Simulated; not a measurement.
# CdF, LDA: a self-consistent calculation at fixed positions

Program: an electronic-structure code (development build), plane waves with its own PAW datasets. The cell is a known structure type with other elements put in, at an estimated volume. It was generated, and needn't be a real material.

## Input

Lengths are in Å, energies in eV and positions fractional. Keys for the starting density, mixing and convergence are left out.

```yaml
crystal:
  lattice:
    - [0.0, 2.442117, 2.442117]
    - [2.442117, 0.0, 2.442117]
    - [2.442117, 2.442117, 0.0]
  atoms:
    - { symbol: Cd, position: [0.0, 0.0, 0.0] }
    - { symbol: F, position: [0.5, 0.5, 0.5] }
kpoints:
  mp_grid: { grid: [6, 6, 6], shift: [0.0, 0.0, 0.0] }
magnetization:
  spin_polarized: false
scf:
  occupations: { method: fermi_dirac, width: 0.1254 }
  lower_state_search: "off"
hamiltonian:
  pseudopotentials: { kind: paw }
  xc: lda
basis:
  ecutwfc: 420
```

## Result

- Free energy: -8911.1721 eV per cell, -4455.5860 eV per atom (its zero depends on the PAW datasets)
- Energy extrapolated to zero smearing: -8911.1499 eV per cell
- Valence electrons: 27
- k-points at the start of the run: 16
- Spin: not polarised

Electrons near each atom are the smooth valence density's integral over a sphere (radii in Å: Cd 1.40, F 0.96). The spheres may overlap, only waves up to 11 Å⁻¹ are summed, and the values aren't ionic charges.

| Atom | Electrons |
|---|---|
| Cd 1 | 18.61 |
| F 2 | 6.65 |

Long-wave Fourier components of the smooth valence density, as its integral over the cell times exp(-iG·r), in electrons:

| h k l | d, Å | Re | Im |
|---|---|---|---|
| 0 0 1 | 2.820 | 7.63 | 0.00 |
| 0 1 0 | 2.820 | 7.63 | 0.00 |
| 1 0 0 | 2.820 | 7.63 | 0.00 |
| 1 1 1 | 2.820 | 7.63 | 0.00 |
| 0 1 1 | 2.442 | 16.2 | 0.00 |
| 1 0 1 | 2.442 | 16.2 | 0.00 |
| 1 1 0 | 2.442 | 16.2 | 0.00 |
| 0 1 -1 | 1.727 | 10.8 | 0.00 |
| 1 0 -1 | 1.727 | 10.8 | 0.00 |
| 1 1 2 | 1.727 | 10.8 | 0.00 |
| 1 2 1 | 1.727 | 10.8 | 0.00 |
| 1 -1 0 | 1.727 | 10.8 | 0.00 |
| 2 1 1 | 1.727 | 10.8 | 0.00 |
| 0 1 2 | 1.473 | 3.13 | 0.00 |

This state isn't known to be the ground state.
